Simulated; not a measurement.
# Rh2LuSi2, LDA: a self-consistent calculation at fixed positions

Program: an electronic-structure code (development build), plane waves with its own PAW datasets. The cell is disordered. It was generated, and needn't be a real material.

## Input

Lengths are in Å, energies in eV and positions fractional. Keys for the starting density, mixing and convergence are left out.

```yaml
crystal:
  lattice:
    - [4.524565, 0.881101, -0.157832]
    - [0.264528, 4.062181, 1.204092]
    - [0.262034, 0.621783, 4.944339]
  atoms:
    - { symbol: Rh, position: [0.646889, 0.602336, 0.114902] }
    - { symbol: Rh, position: [0.399834, 0.284534, 0.870097] }
    - { symbol: Lu, position: [0.823803, 0.864702, 0.516317] }
    - { symbol: Si, position: [0.041708, 0.919628, 0.985618] }
    - { symbol: Si, position: [0.177202, 0.325107, 0.409349] }
kpoints:
  mp_grid: { grid: [4, 5, 4], shift: [0.5, 0.5, 0.0] }
magnetization:
  spin_polarized: false
scf:
  occupations: { method: cold, width: 0.0182 }
  lower_state_search: "off"
hamiltonian:
  pseudopotentials: { kind: paw }
  xc: lda
basis:
  ecutwfc: 420
```

## Result

- Free energy: -28268.8762 eV per cell, -5653.7752 eV per atom (its zero depends on the PAW datasets)
- Energy extrapolated to zero smearing: -28268.8762 eV per cell
- Valence electrons: 67
- k-points at the start of the run: 40
- Spin: not polarised

Electrons near each atom are the smooth valence density's integral over a sphere (radii in Å: Rh 1.40, Lu 1.40, Si 1.40). The spheres may overlap, only waves up to 11 Å⁻¹ are summed, and the values aren't ionic charges.

| Atom | Electrons |
|---|---|
| Rh 1 | 16.39 |
| Rh 2 | 16.30 |
| Lu 3 | 23.11 |
| Si 4 | 3.53 |
| Si 5 | 3.45 |

Long-wave Fourier components of the smooth valence density, as its integral over the cell times exp(-iG·r), in electrons:

| h k l | d, Å | Re | Im |
|---|---|---|---|
| 0 0 1 | 4.558 | -0.53 | 2.02 |
| 1 0 0 | 4.476 | -6.86 | 18.7 |
| 0 1 0 | 3.773 | 0.72 | 9.08 |
| 0 1 1 | 3.747 | -8.30 | -8.43 |
| 1 1 0 | 3.297 | -11.5 | 16.2 |
| 1 0 -1 | 3.293 | -27.6 | -11.6 |
| 1 1 1 | 3.181 | -10.9 | -20.8 |
| 1 0 1 | 3.102 | -9.76 | -14.3 |
| 1 -1 -1 | 2.640 | -6.10 | -11.8 |
| 1 -1 0 | 2.596 | 31.9 | -4.74 |
| 0 1 -1 | 2.458 | -24.1 | -17.0 |
| 0 1 2 | 2.436 | 25.3 | 15.0 |
| 1 1 -1 | 2.348 | 16.1 | -11.5 |
| 0 0 2 | 2.279 | 14.7 | -2.45 |

This state isn't known to be the ground state.
